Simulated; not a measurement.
# Sr8Sc2Co2, PBE: a self-consistent calculation at fixed positions

Program: an electronic-structure code (development build), plane waves with its own PAW datasets. The cell is a known structure type with other elements put in, at an estimated volume. It was generated, and needn't be a real material.

## Input

Lengths are in Å, energies in eV and positions fractional. Keys for the starting density, mixing and convergence are left out.

```yaml
crystal:
  lattice:
    - [0.0, 6.525709, 0.0]
    - [6.525709, 0.0, 0.0]
    - [3.262855, 3.262855, -6.600261]
  atoms:
    - { symbol: Sr, position: [0.119, 0.3324, 0.914] }
    - { symbol: Sr, position: [0.8324, 0.967, 0.414] }
    - { symbol: Sr, position: [0.467, 0.7536, 0.914] }
    - { symbol: Sr, position: [0.2536, 0.619, 0.414] }
    - { symbol: Sr, position: [0.881, 0.6676, 0.086] }
    - { symbol: Sr, position: [0.1676, 0.033, 0.586] }
    - { symbol: Sr, position: [0.533, 0.2464, 0.086] }
    - { symbol: Sr, position: [0.7464, 0.381, 0.586] }
    - { symbol: Sc, position: [0.875, 0.625, 0.75] }
    - { symbol: Sc, position: [0.125, 0.375, 0.25] }
    - { symbol: Co, position: [0.375, 0.125, 0.75] }
    - { symbol: Co, position: [0.625, 0.875, 0.25] }
kpoints:
  mp_grid: { grid: [3, 3, 3], shift: [0.0, 0.0, 0.5] }
magnetization:
  spin_polarized: false
scf:
  occupations: { method: fermi_dirac }
  lower_state_search: "off"
hamiltonian:
  pseudopotentials: { kind: paw }
  xc: pbe
basis:
  ecutwfc: 420
```

## Result

- Free energy: -42857.5283 eV per cell, -3571.4607 eV per atom (its zero depends on the PAW datasets)
- Energy extrapolated to zero smearing: -42857.3188 eV per cell
- Valence electrons: 136
- k-points at the start of the run: 6
- Spin: not polarised

Electrons near each atom are the smooth valence density's integral over a sphere (radii in Å: Sr 1.40, Sc 1.40, Co 1.39). The spheres may overlap, only waves up to 11 Å⁻¹ are summed, and the values aren't ionic charges.

| Atom | Electrons |
|---|---|
| Sr 1 | 8.45 |
| Sr 2 | 8.45 |
| Sr 3 | 8.45 |
| Sr 4 | 8.45 |
| Sr 5 | 8.45 |
| Sr 6 | 8.45 |
| Sr 7 | 8.45 |
| Sr 8 | 8.45 |
| Sc 9 | 10.14 |
| Sc 10 | 10.14 |
| Co 11 | 16.84 |
| Co 12 | 16.84 |

Long-wave Fourier components of the smooth valence density, as its integral over the cell times exp(-iG·r), in electrons:

| h k l | d, Å | Re | Im |
|---|---|---|---|
| 0 1 0 | 5.850 | 5.45 | 0.00 |
| 0 1 1 | 5.850 | 5.45 | 0.00 |
| 1 0 0 | 5.850 | -5.45 | 0.00 |
| 1 0 1 | 5.850 | 5.45 | 0.00 |
| 1 1 0 | 3.782 | -40.6 | 0.00 |
| 1 1 2 | 3.782 | 40.6 | 0.00 |
| 1 -1 1 | 3.782 | 40.6 | 0.00 |
| 1 -1 -1 | 3.782 | -40.6 | 0.00 |
| 0 1 2 | 3.648 | -20.5 | 0.00 |
| 0 1 -1 | 3.648 | -20.5 | 0.00 |
| 1 0 2 | 3.648 | 20.5 | 0.00 |
| 1 0 -1 | 3.648 | -20.5 | 0.00 |
| 0 0 2 | 3.300 | -21.0 | 0.00 |
| 0 2 1 | 3.263 | 10.7 | 0.00 |

This state isn't known to be the ground state.
